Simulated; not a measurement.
# W2Al2SbB, PBE: a self-consistent calculation at fixed positions

Program: an electronic-structure code (development build), plane waves with its own PAW datasets. The cell is a crystal's, with a point defect. It was generated, and needn't be a real material.

## Input

Lengths are in Å, energies in eV and positions fractional. Keys for the starting density, mixing and convergence are left out.

```yaml
crystal:
  lattice:
    - [3.480228, -0.00736, -0.006286]
    - [1.756099, -7.509119, 0.006557]
    - [0.00609, 0.004328, -3.351665]
  atoms:
    - { symbol: W, position: [0.903916, 0.176883, 0.758467] }
    - { symbol: W, position: [0.095928, 0.821058, 0.256431] }
    - { symbol: Al, position: [0.294117, 0.406366, 0.252465] }
    - { symbol: Al, position: [0.687, 0.605235, 0.743833] }
    - { symbol: Sb, position: [0.436713, 0.083156, 0.263143] }
    - { symbol: B, position: [0.529611, 0.928437, 0.748164] }
kpoints:
  mp_grid: { grid: [5, 3, 5], shift: [0.0, 0.5, 0.0] }
magnetization:
  spin_polarized: false
scf:
  occupations: { method: fermi_dirac }
  lower_state_search: "off"
hamiltonian:
  pseudopotentials: { kind: paw }
  xc: pbe
basis:
  ecutwfc: 420
```

## Result

- Free energy: -28477.7117 eV per cell, -4746.2853 eV per atom (its zero depends on the PAW datasets)
- Energy extrapolated to zero smearing: -28477.6545 eV per cell
- Valence electrons: 52
- k-points at the start of the run: 38
- Spin: not polarised

Electrons near each atom are the smooth valence density's integral over a sphere (radii in Å: W 1.40, Al 1.40, Sb 1.40, B 1.15). The spheres may overlap, only waves up to 11 Å⁻¹ are summed, and the values aren't ionic charges.

| Atom | Electrons |
|---|---|
| W 1 | 12.98 |
| W 2 | 12.51 |
| Al 3 | 2.25 |
| Al 4 | 2.11 |
| Sb 5 | 14.47 |
| B 6 | 3.25 |

Long-wave Fourier components of the smooth valence density, as its integral over the cell times exp(-iG·r), in electrons:

| h k l | d, Å | Re | Im |
|---|---|---|---|
| 0 1 0 | 7.505 | 21.2 | -5.40 |
| 0 2 0 | 3.753 | -4.30 | -7.82 |
| 1 1 0 | 3.393 | 2.93 | 0.83 |
| 1 0 0 | 3.387 | 2.69 | -3.50 |
| 0 0 1 | 3.352 | -0.76 | -7.91 |
| 0 1 -1 | 3.063 | -8.43 | 6.04 |
| 0 1 1 | 3.057 | 7.24 | -6.62 |
| 1 2 0 | 2.863 | -8.02 | 4.23 |
| 1 -1 0 | 2.851 | -7.64 | -5.88 |
| 0 2 -1 | 2.503 | -2.46 | 3.17 |
| 0 3 0 | 2.502 | -10.9 | -6.75 |
| 0 2 1 | 2.497 | 1.71 | -2.96 |
| 1 1 1 | 2.388 | 7.15 | 5.96 |
| 1 0 1 | 2.387 | -8.49 | 6.23 |

This state isn't known to be the ground state.
